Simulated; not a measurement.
# RhIr3B4Ba2, PBE: a self-consistent calculation at fixed positions

Program: an electronic-structure code (development build), plane waves with its own PAW datasets. The cell is a crystal's, with a point defect. It was generated, and needn't be a real material.

## Input

Lengths are in Å, energies in eV and positions fractional. Keys for the starting density, mixing and convergence are left out.

```yaml
crystal:
  lattice:
    - [-0.022479, 7.917023, 0.0036]
    - [3.944541, -0.01124, 0.007404]
    - [1.955918, 1.971027, -5.694757]
  atoms:
    - { symbol: Rh, position: [0.376346, 0.241822, 0.500758] }
    - { symbol: Ir, position: [0.869214, 0.249139, 0.502541] }
    - { symbol: Ir, position: [0.125448, 0.753283, 0.505662] }
    - { symbol: Ir, position: [0.623891, 0.760096, 0.501796] }
    - { symbol: B, position: [0.188378, 0.376678, 0.250424] }
    - { symbol: B, position: [0.687068, 0.372693, 0.246591] }
    - { symbol: B, position: [0.312001, 0.61639, 0.739436] }
    - { symbol: B, position: [0.809467, 0.621612, 0.753219] }
    - { symbol: Ba, position: [0.993946, 0.999377, 0.999734] }
    - { symbol: Ba, position: [0.496142, 0.995474, 0.996022] }
kpoints:
  mp_grid: { grid: [3, 5, 3], shift: [0.5, 0.0, 0.5] }
magnetization:
  spin_polarized: false
scf:
  occupations: { method: gaussian, width: 0.016 }
  lower_state_search: "off"
hamiltonian:
  pseudopotentials: { kind: paw }
  xc: pbe
basis:
  ecutwfc: 420
```

## Result

- Free energy: -54730.2684 eV per cell, -5473.0268 eV per atom (its zero depends on the PAW datasets)
- Energy extrapolated to zero smearing: -54730.2675 eV per cell
- Valence electrons: 100
- k-points at the start of the run: 23
- Spin: not polarised

Electrons near each atom are the smooth valence density's integral over a sphere (radii in Å: Rh 1.40, Ir 1.40, B 1.15, Ba 1.40). The spheres may overlap, only waves up to 11 Å⁻¹ are summed, and the values aren't ionic charges.

| Atom | Electrons |
|---|---|
| Rh 1 | 16.21 |
| Ir 2 | 15.85 |
| Ir 3 | 15.84 |
| Ir 4 | 15.86 |
| B 5 | 2.39 |
| B 6 | 2.42 |
| B 7 | 2.46 |
| B 8 | 2.44 |
| Ba 9 | 7.44 |
| Ba 10 | 7.43 |

Long-wave Fourier components of the smooth valence density, as its integral over the cell times exp(-iG·r), in electrons:

| h k l | d, Å | Re | Im |
|---|---|---|---|
| 1 0 0 | 7.481 | -0.80 | 0.36 |
| 0 0 1 | 5.699 | -44.2 | 1.17 |
| 1 0 1 | 5.480 | 0.96 | 0.39 |
| 1 0 -1 | 3.953 | 0.83 | 0.17 |
| 2 0 0 | 3.740 | 4.00 | 1.11 |
| 2 0 1 | 3.738 | 5.59 | 0.04 |
| 0 1 0 | 3.732 | 6.24 | -0.53 |
| 0 1 1 | 3.723 | 2.74 | 0.73 |
| 1 -1 0 | 3.498 | -0.71 | -0.57 |
| 1 1 1 | 3.479 | 0.57 | -0.66 |
| 1 -1 -1 | 3.204 | 0.57 | 1.09 |
| 1 1 0 | 3.200 | -0.76 | 0.77 |
| 1 0 2 | 3.011 | -1.28 | -0.79 |
| 0 0 2 | 2.850 | 39.5 | -1.29 |

This state isn't known to be the ground state.
